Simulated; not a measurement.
# LuO, a composed functional: a self-consistent calculation at fixed positions

Program: an electronic-structure code (development build), plane waves with its own PAW datasets. The cell is a known structure type with other elements put in, at an estimated volume. It was generated, and needn't be a real material.

## Input

Lengths are in Å, energies in eV and positions fractional. Keys for the starting density, mixing and convergence are left out.

```yaml
crystal:
  lattice:
    - [0.0, 2.527456, 2.527456]
    - [2.527456, 0.0, 2.527456]
    - [2.527456, 2.527456, 0.0]
  atoms:
    - { symbol: Lu, position: [0.0, 0.0, 0.0] }
    - { symbol: O, position: [0.5, 0.5, 0.5] }
kpoints:
  mp_grid: { grid: [6, 6, 6], shift: [0.0, 0.0, 0.0] }
magnetization:
  spin_polarized: false
scf:
  occupations: { method: fermi_dirac }
  lower_state_search: "off"
hamiltonian:
  pseudopotentials: { kind: paw }
  xc: { exchange: { pbe: 0.41, slater: 0.59 }, correlation: lda }
basis:
  ecutwfc: 420
```

## Result

- Free energy: -15191.0612 eV per cell, -7595.5306 eV per atom (its zero depends on the PAW datasets)
- Energy extrapolated to zero smearing: -15191.0453 eV per cell
- Valence electrons: 31
- k-points at the start of the run: 16
- Spin: not polarised

Electrons near each atom are the smooth valence density's integral over a sphere (radii in Å: Lu 1.40, O 0.95). The spheres may overlap, only waves up to 11 Å⁻¹ are summed, and the values aren't ionic charges.

| Atom | Electrons |
|---|---|
| Lu 1 | 22.85 |
| O 2 | 5.57 |

Long-wave Fourier components of the smooth valence density, as the integral over the cell of the density times exp(-iG·r), in electrons:

| h k l | d, Å | Re | Im |
|---|---|---|---|
| 0 0 1 | 2.918 | 12.5 | 0.00 |
| 0 1 0 | 2.918 | 12.5 | 0.00 |
| 1 0 0 | 2.918 | 12.5 | 0.00 |
| 1 1 1 | 2.918 | 12.5 | 0.00 |
| 0 1 1 | 2.527 | 19.3 | 0.00 |
| 1 0 1 | 2.527 | 19.3 | 0.00 |
| 1 1 0 | 2.527 | 19.3 | 0.00 |
| 0 1 -1 | 1.787 | 13.5 | 0.00 |
| 1 0 -1 | 1.787 | 13.5 | 0.00 |
| 1 1 2 | 1.787 | 13.5 | 0.00 |
| 1 2 1 | 1.787 | 13.5 | 0.00 |
| 1 -1 0 | 1.787 | 13.5 | 0.00 |
| 2 1 1 | 1.787 | 13.5 | 0.00 |
| 0 1 2 | 1.524 | 6.99 | 0.00 |

This state isn't known to be the ground state.
